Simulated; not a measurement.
# AsCa3Cl3, r2SCAN: a self-consistent calculation at fixed positions

Program: an electronic-structure code (development build), plane waves with its own PAW datasets. The cell is a known structure type with other elements put in, at an estimated volume. It was generated, and needn't be a real material.

## Input

Lengths are in Å, energies in eV and positions fractional. Keys for the starting density, mixing and convergence are left out.

```yaml
crystal:
  lattice:
    - [5.724734, 0.0, 0.0]
    - [0.0, 5.724734, 0.0]
    - [0.0, 0.0, 5.724734]
  atoms:
    - { symbol: As, position: [0.0, 0.0, 0.0] }
    - { symbol: Ca, position: [0.5, 0.0, 0.0] }
    - { symbol: Ca, position: [0.0, 0.5, 0.0] }
    - { symbol: Ca, position: [0.0, 0.0, 0.5] }
    - { symbol: Cl, position: [0.0, 0.5, 0.5] }
    - { symbol: Cl, position: [0.5, 0.0, 0.5] }
    - { symbol: Cl, position: [0.5, 0.5, 0.0] }
kpoints:
  mp_grid: { grid: [3, 3, 3], shift: [0.5, 0.5, 0.5] }
magnetization:
  spin_polarized: false
scf:
  occupations: { method: fermi_dirac, width: 0.1231 }
  lower_state_search: "off"
hamiltonian:
  pseudopotentials: { kind: paw }
  xc: r2scan
basis:
  ecutwfc: 500
```

## Result

- Free energy: -13596.3716 eV per cell, -1942.3388 eV per atom (its zero depends on the PAW datasets)
- Energy extrapolated to zero smearing: -13596.3716 eV per cell
- Valence electrons: 66
- k-points at the start of the run: 4
- Spin: not polarised

Electrons near each atom are the smooth valence density's integral over a sphere (radii in Å: As 1.40, Ca 1.40, Cl 1.28). The spheres may overlap, only waves up to 11 Å⁻¹ are summed, and the values aren't ionic charges.

| Atom | Electrons |
|---|---|
| As 1 | 14.33 |
| Ca 2 | 8.40 |
| Ca 3 | 8.40 |
| Ca 4 | 8.40 |
| Cl 5 | 6.26 |
| Cl 6 | 6.26 |
| Cl 7 | 6.26 |

Long-wave Fourier components of the smooth valence density, as its integral over the cell times exp(-iG·r), in electrons:

| h k l | d, Å | Re | Im |
|---|---|---|---|
| 0 0 1 | 5.725 | 15.7 | 0.00 |
| 0 1 0 | 5.725 | 15.7 | 0.00 |
| 1 0 0 | 5.725 | 15.7 | 0.00 |
| 0 1 1 | 4.048 | 0.49 | 0.00 |
| 0 1 -1 | 4.048 | 0.49 | 0.00 |
| 1 0 1 | 4.048 | 0.49 | 0.00 |
| 1 0 -1 | 4.048 | 0.49 | 0.00 |
| 1 1 0 | 4.048 | 0.49 | 0.00 |
| 1 -1 0 | 4.048 | 0.49 | 0.00 |
| 1 1 1 | 3.305 | 4.79 | 0.00 |
| 1 1 -1 | 3.305 | 4.79 | 0.00 |
| 1 -1 1 | 3.305 | 4.79 | 0.00 |
| 1 -1 -1 | 3.305 | 4.79 | 0.00 |
| 0 0 2 | 2.862 | 35.9 | 0.00 |

This state isn't known to be the ground state.
